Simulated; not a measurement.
# Ba2O6MnW, PBE: a self-consistent calculation at fixed positions

Program: an electronic-structure code (development build), plane waves with its own PAW datasets. The cell is strained, with displaced atoms. It was generated, and needn't be a real material.

## Input

Lengths are in Å, energies in eV and positions fractional. Keys for the starting density, mixing and convergence are left out.

```yaml
crystal:
  lattice:
    - [0.048056, 4.363254, 4.183959]
    - [4.193681, 0.161408, 4.070607]
    - [4.282162, 4.338382, 0.072927]
  atoms:
    - { symbol: Ba, position: [0.257057, 0.216578, 0.2662] }
    - { symbol: Ba, position: [0.766974, 0.746412, 0.727676] }
    - { symbol: O, position: [0.727278, 0.261701, 0.250314] }
    - { symbol: O, position: [0.262197, 0.76266, 0.224674] }
    - { symbol: O, position: [0.264287, 0.752859, 0.747353] }
    - { symbol: O, position: [0.751465, 0.268404, 0.756858] }
    - { symbol: O, position: [0.251581, 0.256652, 0.747341] }
    - { symbol: O, position: [0.761358, 0.762777, 0.228046] }
    - { symbol: Mn, position: [0.9984, 0.004101, 0.99497] }
    - { symbol: W, position: [0.48249, 0.505811, 0.510213] }
kpoints:
  mp_grid: { grid: [4, 4, 4], shift: [0.0, 0.0, 0.5] }
magnetization:
  spin_polarized: false
scf:
  occupations: { method: fermi_dirac }
  lower_state_search: "off"
hamiltonian:
  pseudopotentials: { kind: paw }
  xc: pbe
basis:
  ecutwfc: 420
```

## Result

- Free energy: -29593.6756 eV per cell, -2959.3676 eV per atom (its zero depends on the PAW datasets)
- Energy extrapolated to zero smearing: -29593.5743 eV per cell
- Valence electrons: 85
- k-points at the start of the run: 32
- Spin: not polarised

Electrons near each atom are the smooth valence density's integral over a sphere (radii in Å: Ba 1.40, O 0.95, Mn 1.40, W 1.40). The spheres may overlap, only waves up to 11 Å⁻¹ are summed, and the values aren't ionic charges.

| Atom | Electrons |
|---|---|
| Ba 1 | 7.37 |
| Ba 2 | 7.37 |
| O 3 | 5.59 |
| O 4 | 5.59 |
| O 5 | 5.63 |
| O 6 | 5.59 |
| O 7 | 5.66 |
| O 8 | 5.61 |
| Mn 9 | 14.64 |
| W 10 | 12.35 |

Long-wave Fourier components of the smooth valence density, as the integral over the cell of the density times exp(-iG·r), in electrons:

| h k l | d, Å | Re | Im |
|---|---|---|---|
| 1 1 1 | 4.944 | 3.88 | 0.04 |
| 1 0 0 | 4.874 | 1.42 | -0.99 |
| 0 0 1 | 4.830 | 2.44 | 1.07 |
| 0 1 0 | 4.698 | 3.19 | 0.21 |
| 1 0 1 | 4.265 | 21.0 | 2.17 |
| 0 1 1 | 4.212 | 21.0 | -2.23 |
| 1 1 0 | 4.088 | 21.0 | -0.53 |
| 1 1 2 | 3.047 | 15.6 | 1.39 |
| 2 1 1 | 3.019 | 15.3 | 2.90 |
| 1 -1 0 | 2.949 | 14.8 | -0.81 |
| 1 0 -1 | 2.949 | 14.8 | 0.39 |
| 1 2 1 | 2.918 | 14.4 | 0.55 |
| 0 1 -1 | 2.887 | 14.5 | 2.33 |
| 2 1 2 | 2.613 | 2.84 | 0.30 |

This state isn't known to be the ground state. Spin polarisation was switched off, and a magnetic state may lie much lower.
